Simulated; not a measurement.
# Cl2Ba2Cu2, a composed functional: a self-consistent calculation at fixed positions

Program: an electronic-structure code (development build), plane waves with its own PAW datasets. The cell is a known structure type with other elements put in, at an estimated volume. It was generated, and needn't be a real material.

## Input

Lengths are in Å, energies in eV and positions fractional. Keys for the starting density, mixing and convergence are left out.

```yaml
crystal:
  lattice:
    - [4.56335823, 0.0, 0.0]
    - [0.0, 4.56335823, 0.0]
    - [0.0, 0.0, 7.44113314]
  atoms:
    - { symbol: Cl, position: [0.25, 0.25, 0.6556] }
    - { symbol: Cl, position: [0.75, 0.75, 0.3444] }
    - { symbol: Ba, position: [0.25, 0.25, 0.196] }
    - { symbol: Ba, position: [0.75, 0.75, 0.804] }
    - { symbol: Cu, position: [0.75, 0.25, 0.0] }
    - { symbol: Cu, position: [0.25, 0.75, 0.0] }
kpoints:
  mp_grid: { grid: [4, 4, 3], shift: [0.0, 0.0, 0.5] }
magnetization:
  spin_polarized: false
scf:
  occupations: { method: fermi_dirac }
  lower_state_search: "off"
hamiltonian:
  pseudopotentials: { kind: paw }
  xc: { exchange: { rpw86: 0.68, rpbe: 0.32 }, correlation: lyp }
basis:
  ecutwfc: 420
```

## Result

- Free energy: -27453.1551 eV per cell, -4575.5258 eV per atom (its zero depends on the PAW datasets)
- Energy extrapolated to zero smearing: -27453.1550 eV per cell
- Valence electrons: 72
- k-points at the start of the run: 12
- Spin: not polarised

Electrons near each atom are the smooth valence density's integral over a sphere (radii in Å: Cl 1.28, Ba 1.40, Cu 1.40). The spheres may overlap, only waves up to 11 Å⁻¹ are summed, and the values aren't ionic charges.

| Atom | Electrons |
|---|---|
| Cl 1 | 6.20 |
| Cl 2 | 6.20 |
| Ba 3 | 7.51 |
| Ba 4 | 7.51 |
| Cu 5 | 18.66 |
| Cu 6 | 18.66 |

Long-wave Fourier components of the smooth valence density, as its integral over the cell times exp(-iG·r), in electrons:

| h k l | d, Å | Re | Im |
|---|---|---|---|
| 0 0 1 | 7.441 | 34.5 | 0.00 |
| 0 1 1 | 3.890 | -1.63 | 0.00 |
| 0 1 -1 | 3.890 | 1.63 | 0.00 |
| 1 0 1 | 3.890 | -1.63 | 0.00 |
| 1 0 -1 | 3.890 | 1.63 | 0.00 |
| 0 0 2 | 3.721 | 21.1 | 0.00 |
| 1 1 0 | 3.227 | 14.6 | 0.00 |
| 1 -1 0 | 3.227 | -14.6 | 0.00 |
| 1 1 1 | 2.960 | 30.8 | 0.00 |
| 1 1 -1 | 2.960 | 30.8 | 0.00 |
| 1 -1 1 | 2.960 | -30.8 | 0.00 |
| 1 -1 -1 | 2.960 | -30.8 | 0.00 |
| 0 1 2 | 2.884 | -10.2 | 0.00 |
| 0 1 -2 | 2.884 | 10.2 | 0.00 |

This state isn't known to be the ground state.
